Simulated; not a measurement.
# LaTl, a composed functional: a self-consistent calculation at fixed positions

Program: an electronic-structure code (development build), plane waves with its own PAW datasets. The cell is a known structure type with other elements put in, at an estimated volume. It was generated, and needn't be a real material.

## Input

Lengths are in Å, energies in eV and positions fractional. Keys for the starting density, mixing and convergence are left out.

```yaml
crystal:
  lattice:
    - [3.965705, 0.0, 0.0]
    - [0.0, 3.965705, 0.0]
    - [0.0, 0.0, 3.965705]
  atoms:
    - { symbol: La, position: [0.0, 0.0, 0.0] }
    - { symbol: Tl, position: [0.5, 0.5, 0.5] }
kpoints:
  mp_grid: { grid: [3, 3, 3], shift: [0, 0, 0] }
magnetization:
  spin_polarized: false
scf:
  occupations: { method: fermi_dirac, width: 0.0684 }
hamiltonian:
  pseudopotentials: { kind: paw }
  xc:
    exchange: pbe
    correlation: pbe
    exx: { coeff: 0.485, omega: 0.227 }
basis:
  ecutwfc: 420
```

## Result

The hybrid ran on the mesh above. Its free energy and density were then corrected to a 5×5×5 mesh, by adding the change that a PBE run showed between the two meshes.

- Free energy: -17711.0508 eV per cell, -8855.5254 eV per atom (its zero depends on the PAW datasets)
- Valence electrons: 24
- k-points at the start of the run: 4
- Spin: not polarised

Electrons near each atom are the smooth valence density's integral over a sphere (radii in Å: La 1.40, Tl 1.40). The spheres may overlap, only waves up to 11 Å⁻¹ are summed, and the values aren't ionic charges.

| Atom | Electrons |
|---|---|
| La 1 | 8.12 |
| Tl 2 | 11.36 |

Long-wave Fourier components of the smooth valence density, as its integral over the cell times exp(-iG·r), in electrons:

| h k l | d, Å | Re | Im |
|---|---|---|---|
| 0 0 1 | 3.966 | -3.12 | 0.00 |
| 0 1 0 | 3.966 | -3.12 | 0.00 |
| 1 0 0 | 3.966 | -3.12 | 0.00 |
| 0 1 1 | 2.804 | 9.81 | 0.00 |
| 0 1 -1 | 2.804 | 9.81 | 0.00 |
| 1 0 1 | 2.804 | 9.81 | 0.00 |
| 1 0 -1 | 2.804 | 9.81 | 0.00 |
| 1 1 0 | 2.804 | 9.81 | 0.00 |
| 1 -1 0 | 2.804 | 9.81 | 0.00 |
| 1 1 1 | 2.290 | -2.51 | 0.00 |
| 1 1 -1 | 2.290 | -2.51 | 0.00 |
| 1 -1 1 | 2.290 | -2.51 | 0.00 |
| 1 -1 -1 | 2.290 | -2.51 | 0.00 |
| 0 0 2 | 1.983 | 5.18 | 0.00 |

This state isn't known to be the ground state.
